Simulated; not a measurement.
# Cd2Cr4C4, r2SCAN: a self-consistent calculation at fixed positions

Program: an electronic-structure code (development build), plane waves with its own PAW datasets. The cell is disordered. It was generated, and needn't be a real material.

## Input

Lengths are in Å, energies in eV and positions fractional. Keys for the starting density, mixing and convergence are left out.

```yaml
crystal:
  lattice:
    - [5.658541, 0.438433, 1.303227]
    - [0.284993, 7.119513, -0.659301]
    - [-0.852751, -0.315999, 7.282874]
  atoms:
    - { symbol: Cd, position: [0.03084, 0.556268, 0.631316] }
    - { symbol: Cr, position: [0.338461, 0.068737, 0.375388] }
    - { symbol: Cr, position: [0.71652, 0.660127, 0.282992] }
    - { symbol: Cr, position: [0.857262, 0.17924, 0.166276] }
    - { symbol: Cr, position: [0.768988, 0.017947, 0.652443] }
    - { symbol: Cd, position: [0.515796, 0.465544, 0.879479] }
    - { symbol: C, position: [0.172677, 0.760204, 0.124174] }
    - { symbol: C, position: [0.255619, 0.870513, 0.818027] }
    - { symbol: C, position: [0.169466, 0.20188, 0.775563] }
    - { symbol: C, position: [0.586475, 0.887035, 0.999012] }
kpoints:
  mp_grid: { grid: [3, 3, 3], shift: [0.5, 0.0, 0.0] }
magnetization:
  spin_polarized: false
scf:
  occupations: { method: fermi_dirac }
  lower_state_search: "off"
hamiltonian:
  pseudopotentials: { kind: paw }
  xc: r2scan
basis:
  ecutwfc: 500
```

## Result

- Free energy: -31028.7286 eV per cell, -3102.8729 eV per atom (its zero depends on the PAW datasets)
- Energy extrapolated to zero smearing: -31028.3911 eV per cell
- Valence electrons: 112
- k-points at the start of the run: 14
- Spin: not polarised

Electrons near each atom are the smooth valence density's integral over a sphere (radii in Å: Cd 1.40, Cr 1.40, C 1.06). The spheres may overlap, only waves up to 11 Å⁻¹ are summed, and the values aren't ionic charges.

| Atom | Electrons |
|---|---|
| Cd 1 | 18.47 |
| Cr 2 | 12.46 |
| Cr 3 | 12.47 |
| Cr 4 | 12.45 |
| Cr 5 | 12.45 |
| Cd 6 | 18.44 |
| C 7 | 2.94 |
| C 8 | 2.93 |
| C 9 | 2.98 |
| C 10 | 2.96 |

Long-wave Fourier components of the smooth valence density, as its integral over the cell times exp(-iG·r), in electrons:

| h k l | d, Å | Re | Im |
|---|---|---|---|
| 0 0 1 | 7.215 | -3.42 | 8.35 |
| 0 1 0 | 7.044 | -5.61 | 0.05 |
| 1 0 0 | 5.756 | 0.08 | 13.9 |
| 0 1 -1 | 5.468 | -7.82 | 11.9 |
| 1 0 1 | 4.790 | -9.64 | 6.37 |
| 1 1 0 | 4.717 | -1.94 | 1.10 |
| 0 1 1 | 4.700 | -8.34 | -21.0 |
| 1 0 -1 | 4.256 | -23.6 | 1.22 |
| 1 -1 0 | 4.236 | 0.76 | -1.51 |
| 1 -1 1 | 3.977 | 8.39 | 2.77 |
| 1 1 -1 | 3.951 | 56.2 | -12.1 |
| 1 1 1 | 3.945 | 6.93 | -0.86 |
| 0 0 2 | 3.608 | -19.8 | -3.90 |
| 0 2 0 | 3.522 | 25.8 | -26.4 |

This state isn't known to be the ground state.
